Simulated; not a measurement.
# VSr6AgP2, HSE06: a self-consistent calculation at fixed positions

Program: an electronic-structure code (development build), plane waves with its own PAW datasets. The cell is a known structure type with other elements put in, at an estimated volume. It was generated, and needn't be a real material.

## Input

Lengths are in Å, energies in eV and positions fractional. Keys for the starting density, mixing and convergence are left out.

```yaml
crystal:
  lattice:
    - [6.768012, 0.0, 0.0]
    - [3.384006, -5.882072, 0.0]
    - [2.156746, 0.0, -7.134494]
  atoms:
    - { symbol: V, position: [0.327, 0.346, 0.0] }
    - { symbol: Sr, position: [0.3872, 0.6594, 0.7402] }
    - { symbol: Sr, position: [0.9534, 0.6594, 0.2598] }
    - { symbol: Ag, position: [0.668, 0.664, 0.0] }
    - { symbol: Sr, position: [0.7231, 0.0476, 0.7484] }
    - { symbol: Sr, position: [0.2293, 0.0476, 0.2516] }
    - { symbol: P, position: [0.0511, 0.0, 0.8354] }
    - { symbol: P, position: [0.9489, 0.0, 0.1646] }
    - { symbol: Sr, position: [0.5641, 0.3214, 0.2547] }
    - { symbol: Sr, position: [0.1145, 0.3214, 0.7453] }
kpoints:
  mp_grid: { grid: [2, 2, 2], shift: [0, 0, 0] }
magnetization:
  spin_polarized: false
scf:
  occupations: { method: fermi_dirac }
hamiltonian:
  pseudopotentials: { kind: paw }
  xc: hse06
basis:
  ecutwfc: 420
```

## Result

The hybrid ran on the mesh above. Its free energy and density were then corrected to a 3×3×3 mesh, by adding the change that a PBE run showed between the two meshes.

- Free energy: -33285.8432 eV per cell, -3328.5843 eV per atom (its zero depends on the PAW datasets)
- Valence electrons: 102
- k-points at the start of the run: 6
- Spin: not polarised

Electrons near each atom are the smooth valence density's integral over a sphere (radii in Å: V 1.40, Sr 1.40, Ag 1.40, P 1.39). The spheres may overlap, only waves up to 11 Å⁻¹ are summed, and the values aren't ionic charges.

| Atom | Electrons |
|---|---|
| V 1 | 12.26 |
| Sr 2 | 8.37 |
| Sr 3 | 8.37 |
| Ag 4 | 18.13 |
| Sr 5 | 8.34 |
| Sr 6 | 8.34 |
| P 7 | 5.14 |
| P 8 | 5.14 |
| Sr 9 | 8.32 |
| Sr 10 | 8.32 |

Long-wave Fourier components of the smooth valence density, as its integral over the cell times exp(-iG·r), in electrons:

| h k l | d, Å | Re | Im |
|---|---|---|---|
| 0 0 1 | 7.135 | 32.4 | 0.00 |
| 0 1 0 | 5.882 | -7.43 | -0.43 |
| 1 0 0 | 5.675 | -6.15 | -0.33 |
| 1 1 0 | 5.675 | -6.15 | 0.33 |
| 1 0 1 | 5.118 | -7.58 | 2.21 |
| 1 1 1 | 5.118 | -7.58 | -2.21 |
| 0 1 1 | 4.538 | -10.2 | 4.48 |
| 0 1 -1 | 4.538 | -10.2 | 4.48 |
| 1 0 -1 | 3.977 | -11.0 | 6.48 |
| 1 1 -1 | 3.977 | -11.0 | -6.48 |
| 0 0 2 | 3.567 | -12.6 | 0.00 |
| 1 0 2 | 3.438 | -12.9 | 8.01 |
| 1 1 2 | 3.438 | -12.9 | -8.01 |
| 1 2 0 | 3.355 | 26.3 | -0.58 |

This state isn't known to be the ground state.
